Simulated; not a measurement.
# Ba2Mg2F8, PBEsol with spin-orbit coupling: a self-consistent calculation at fixed positions

Program: an electronic-structure code (development build), plane waves with its own PAW datasets. The cell matches entry 2104454 of the Crystallography Open Database, at 1.016 times its volume per atom.

## Input

Lengths are in Å, energies in eV and positions fractional. Keys for the starting density, mixing and convergence are left out.

```yaml
crystal:
  lattice:
    - [4.140499, 0.0, 0.0]
    - [2.07025, -7.276076, 0.0]
    - [0.0, 0.0, -5.843499]
  atoms:
    - { symbol: Ba, position: [0.85166, 0.29668, 0.46223] }
    - { symbol: Ba, position: [0.14834, 0.70332, 0.96223] }
    - { symbol: Mg, position: [0.41439, 0.17122, 0.0] }
    - { symbol: Mg, position: [0.58561, 0.82878, 0.5] }
    - { symbol: F, position: [0.30408, 0.39184, 0.1956] }
    - { symbol: F, position: [0.69592, 0.60816, 0.6956] }
    - { symbol: F, position: [0.33451, 0.33098, 0.7337] }
    - { symbol: F, position: [0.66549, 0.66902, 0.2337] }
    - { symbol: F, position: [0.47488, 0.05024, 0.3098] }
    - { symbol: F, position: [0.52512, 0.94976, 0.8098] }
    - { symbol: F, position: [0.92137, 0.15726, 0.0084] }
    - { symbol: F, position: [0.07863, 0.84274, 0.5084] }
kpoints:
  mp_grid: { grid: [5, 3, 3], shift: [0.0, 0.5, 0.0] }
magnetization:
  noncollinear: true
  spin_orbit: true
scf:
  occupations: { method: cold, width: 0.0817 }
hamiltonian:
  pseudopotentials: { kind: paw_fr }
  xc: pbesol
basis:
  ecutwfc: 420
```

## Result

- Free energy: -21984.5199 eV per cell, -1832.0433 eV per atom (its zero depends on the PAW datasets)
- Energy extrapolated to zero smearing: -21984.5199 eV per cell
- Valence electrons: 96
- k-points at the start of the run: 16
- Spin: spinor wavefunctions, with every site's spin moment under 0.01 μB

Electrons near each atom are the smooth valence density's integral over a sphere (radii in Å: Ba 1.40, Mg 1.40, F 0.96). The spheres may overlap, only waves up to 11 Å⁻¹ are summed, and the values aren't ionic charges.

| Atom | Electrons |
|---|---|
| Ba 1 | 7.34 |
| Ba 2 | 7.34 |
| Mg 3 | 9.88 |
| Mg 4 | 9.88 |
| F 5 | 6.73 |
| F 6 | 6.73 |
| F 7 | 6.73 |
| F 8 | 6.73 |
| F 9 | 6.74 |
| F 10 | 6.74 |
| F 11 | 6.71 |
| F 12 | 6.71 |

Long-wave Fourier components of the smooth valence density, as its integral over the cell times exp(-iG·r), in electrons:

| h k l | d, Å | Re | Im |
|---|---|---|---|
| 0 1 0 | 7.276 | 7.21 | 0.00 |
| 0 1 1 | 4.556 | -3.41 | -14.2 |
| 0 1 -1 | 4.556 | 3.41 | -14.2 |
| 1 0 0 | 3.982 | -19.0 | 0.00 |
| 1 1 0 | 3.982 | -19.0 | 0.00 |
| 0 2 0 | 3.638 | -15.0 | 0.00 |
| 1 0 1 | 3.291 | -0.22 | -10.3 |
| 1 0 -1 | 3.291 | 0.22 | -10.3 |
| 1 1 1 | 3.291 | 0.22 | 10.3 |
| 1 1 -1 | 3.291 | -0.22 | 10.3 |
| 1 2 0 | 3.149 | 5.49 | 0.00 |
| 1 -1 0 | 3.149 | 5.49 | 0.00 |
| 0 2 1 | 3.088 | -4.96 | -21.1 |
| 0 2 -1 | 3.088 | 4.96 | -21.1 |

This state isn't known to be the ground state.
